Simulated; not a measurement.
# SBi2O2, a composed functional: a self-consistent calculation at fixed positions

Program: an electronic-structure code (development build), plane waves with its own PAW datasets. The cell is a known structure type with other elements put in, at an estimated volume. It was generated, and needn't be a real material.

## Input

Lengths are in Å, energies in eV and positions fractional. Keys for the starting density, mixing and convergence are left out.

```yaml
crystal:
  lattice:
    - [0.0, 3.844339, 0.0]
    - [3.844339, 0.0, 0.0]
    - [1.922169, 1.922169, -6.03327]
  atoms:
    - { symbol: S, position: [0.0, 0.0, 0.0] }
    - { symbol: Bi, position: [0.353, 0.353, 0.294] }
    - { symbol: Bi, position: [0.647, 0.647, 0.706] }
    - { symbol: O, position: [0.5, 0.0, 0.0] }
    - { symbol: O, position: [0.0, 0.5, 0.0] }
kpoints:
  mp_grid: { grid: [5, 5, 3], shift: [0.5, 0.5, 0.5] }
magnetization:
  spin_polarized: false
scf:
  occupations: { method: fermi_dirac, width: 0.0444 }
  lower_state_search: "off"
hamiltonian:
  pseudopotentials: { kind: paw }
  xc: { exchange: r2scan, correlation: pbe }
basis:
  ecutwfc: 500
```

## Result

- Free energy: -26854.8715 eV per cell, -5370.9743 eV per atom (its zero depends on the PAW datasets)
- Energy extrapolated to zero smearing: -26854.8642 eV per cell
- Valence electrons: 48
- k-points at the start of the run: 24
- Spin: not polarised

Electrons near each atom are the smooth valence density's integral over a sphere (radii in Å: S 1.32, Bi 1.40, O 0.95). The spheres may overlap, only waves up to 11 Å⁻¹ are summed, and the values aren't ionic charges.

| Atom | Electrons |
|---|---|
| S 1 | 5.68 |
| Bi 2 | 12.57 |
| Bi 3 | 12.57 |
| O 4 | 5.71 |
| O 5 | 5.71 |

Long-wave Fourier components of the smooth valence density, as the integral over the cell of the density times exp(-iG·r), in electrons:

| h k l | d, Å | Re | Im |
|---|---|---|---|
| 0 0 1 | 6.033 | 9.09 | 0.00 |
| 0 1 0 | 3.663 | -7.96 | 0.00 |
| 0 1 1 | 3.663 | -7.96 | 0.00 |
| 1 0 0 | 3.663 | -7.96 | 0.00 |
| 1 0 1 | 3.663 | -7.96 | 0.00 |
| 0 0 2 | 3.017 | -2.20 | 0.00 |
| 0 1 2 | 2.779 | 15.5 | 0.00 |
| 0 1 -1 | 2.779 | 15.5 | 0.00 |
| 1 0 2 | 2.779 | 15.5 | 0.00 |
| 1 0 -1 | 2.779 | 15.5 | 0.00 |
| 1 1 1 | 2.718 | 7.81 | 0.00 |
| 1 -1 0 | 2.718 | 7.81 | 0.00 |
| 1 1 0 | 2.478 | -9.31 | 0.00 |
| 1 -1 -1 | 2.478 | -9.29 | 0.00 |

This state isn't known to be the ground state.
